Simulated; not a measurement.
# Zn4Pr4, a composed functional: a self-consistent calculation at fixed positions

Program: an electronic-structure code (development build), plane waves with its own PAW datasets. The cell is a crystal's, with a point defect. It was generated, and needn't be a real material.

## Input

Lengths are in Å, energies in eV and positions fractional. Keys for the starting density, mixing and convergence are left out.

```yaml
crystal:
  lattice:
    - [3.733506, -0.127996, -3.869881]
    - [-0.186777, 7.635348, 0.069214]
    - [3.709103, -0.058782, 3.845478]
  atoms:
    - { symbol: Zn, position: [0.003937, 0.002017, 0.990373] }
    - { symbol: Zn, position: [0.016564, 0.494628, 0.994056] }
    - { symbol: Pr, position: [0.494157, 0.998648, 0.514949] }
    - { symbol: Zn, position: [0.505018, 0.502632, 0.496276] }
    - { symbol: Zn, position: [0.008684, 0.248195, 0.486286] }
    - { symbol: Pr, position: [0.00759, 0.743172, 0.492438] }
    - { symbol: Pr, position: [0.498183, 0.247166, 0.008532] }
    - { symbol: Pr, position: [0.49761, 0.737825, 0.0061] }
kpoints:
  mp_grid: { grid: [4, 3, 4], shift: [0.0, 0.5, 0.0] }
magnetization:
  spin_polarized: false
scf:
  occupations: { method: fermi_dirac }
  lower_state_search: "off"
hamiltonian:
  pseudopotentials: { kind: paw }
  xc: { exchange: { rpbe: 0.61, b88: 0.39 }, correlation: pbesol }
basis:
  ecutwfc: 420
```

## Result

- Free energy: -41172.2180 eV per cell, -5146.5273 eV per atom (its zero depends on the PAW datasets)
- Energy extrapolated to zero smearing: -41171.3700 eV per cell
- Valence electrons: 100
- k-points at the start of the run: 26
- Spin: not polarised

Electrons near each atom are the smooth valence density's integral over a sphere (radii in Å: Zn 1.40, Pr 1.40). The spheres may overlap, only waves up to 11 Å⁻¹ are summed, and the values aren't ionic charges.

| Atom | Electrons |
|---|---|
| Zn 1 | 11.06 |
| Zn 2 | 11.06 |
| Pr 3 | 10.59 |
| Zn 4 | 11.08 |
| Zn 5 | 10.92 |
| Pr 6 | 10.45 |
| Pr 7 | 10.44 |
| Pr 8 | 10.47 |

Long-wave Fourier components of the smooth valence density, as its integral over the cell times exp(-iG·r), in electrons:

| h k l | d, Å | Re | Im |
|---|---|---|---|
| 0 1 0 | 7.627 | -1.03 | -0.32 |
| 1 0 0 | 5.369 | 1.68 | -2.71 |
| 0 0 1 | 5.338 | 0.05 | -0.56 |
| 1 -1 0 | 4.493 | 1.90 | 2.39 |
| 0 1 -1 | 4.422 | 1.95 | -0.46 |
| 0 1 1 | 4.327 | 0.89 | 2.22 |
| 1 1 0 | 4.294 | 1.78 | -2.21 |
| 1 0 -1 | 3.857 | 4.04 | -0.53 |
| 0 2 0 | 3.814 | 4.28 | -1.98 |
| 1 0 1 | 3.718 | 4.36 | -0.60 |
| 1 -1 -1 | 3.467 | -2.35 | -0.26 |
| 1 1 -1 | 3.418 | -1.40 | 4.16 |
| 1 -1 1 | 3.409 | -1.73 | -1.68 |
| 1 1 1 | 3.279 | -2.30 | 3.08 |

This state isn't known to be the ground state.
